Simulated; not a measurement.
# Co9La3, r2SCAN: a self-consistent calculation at fixed positions

Program: an electronic-structure code (development build), plane waves with its own PAW datasets. The cell is a known structure type with other elements put in, then strained and with its atoms displaced. It was generated, and needn't be a real material.

## Input

Lengths are in Å, energies in eV and positions fractional. Keys for the starting density, mixing and convergence are left out.

```yaml
crystal:
  lattice:
    - [5.295629, 0.019338, -0.130998]
    - [-2.631067, 4.55937, -0.03817]
    - [-2.850905, 1.322656, 8.197967]
  atoms:
    - { symbol: Co, position: [0.663676, 0.330811, 0.989427] }
    - { symbol: Co, position: [0.349288, 0.682312, 0.988573] }
    - { symbol: Co, position: [0.614688, 0.454893, 0.236088] }
    - { symbol: Co, position: [0.581021, 0.929253, 0.239313] }
    - { symbol: Co, position: [0.098857, 0.420264, 0.250427] }
    - { symbol: Co, position: [0.416258, 0.57024, 0.754889] }
    - { symbol: Co, position: [0.888376, 0.598878, 0.746563] }
    - { symbol: Co, position: [0.431429, 0.104769, 0.759286] }
    - { symbol: La, position: [0.110569, 0.860026, 0.408613] }
    - { symbol: La, position: [0.881588, 0.144638, 0.570054] }
    - { symbol: Co, position: [0.481038, 0.490686, 0.517175] }
    - { symbol: La, position: [0.981897, 0.003237, 0.989806] }
kpoints:
  mp_grid: { grid: [4, 4, 3], shift: [0.5, 0.5, 0.5] }
magnetization:
  spin_polarized: false
scf:
  occupations: { method: fermi_dirac, width: 0.0251 }
  lower_state_search: "off"
hamiltonian:
  pseudopotentials: { kind: paw }
  xc: r2scan
basis:
  ecutwfc: 500
```

## Result

- Free energy: -64972.7967 eV per cell, -5414.3997 eV per atom (its zero depends on the PAW datasets)
- Energy extrapolated to zero smearing: -64972.7737 eV per cell
- Valence electrons: 186
- k-points at the start of the run: 24
- Spin: not polarised

Electrons near each atom are the smooth valence density's integral over a sphere (radii in Å: Co 1.39, La 1.40). The spheres may overlap, only waves up to 11 Å⁻¹ are summed, and the values aren't ionic charges.

| Atom | Electrons |
|---|---|
| Co 1 | 16.73 |
| Co 2 | 16.64 |
| Co 3 | 16.66 |
| Co 4 | 16.65 |
| Co 5 | 16.65 |
| Co 6 | 16.76 |
| Co 7 | 16.74 |
| Co 8 | 16.78 |
| La 9 | 8.43 |
| La 10 | 8.42 |
| Co 11 | 16.75 |
| La 12 | 8.26 |

Long-wave Fourier components of the smooth valence density, as its integral over the cell times exp(-iG·r), in electrons:

| h k l | d, Å | Re | Im |
|---|---|---|---|
| 0 0 1 | 8.153 | 12.8 | 3.55 |
| 0 1 0 | 4.525 | -40.3 | 0.43 |
| 1 -1 -1 | 4.505 | -43.5 | -6.57 |
| 1 0 0 | 4.457 | -40.9 | 4.23 |
| 1 0 -1 | 4.393 | -15.3 | 9.14 |
| 1 -1 0 | 4.250 | -3.13 | -0.58 |
| 0 1 1 | 4.214 | -4.78 | -1.24 |
| 0 0 2 | 4.077 | -30.6 | 0.15 |
| 0 1 -1 | 3.741 | 7.00 | 3.57 |
| 1 -1 -2 | 3.695 | 4.80 | 9.06 |
| 1 0 1 | 3.558 | 2.08 | -2.51 |
| 1 0 -2 | 3.463 | -3.82 | -6.31 |
| 1 -1 1 | 3.305 | -0.75 | 4.28 |
| 0 1 2 | 3.264 | 2.14 | 1.59 |

This state isn't known to be the ground state.
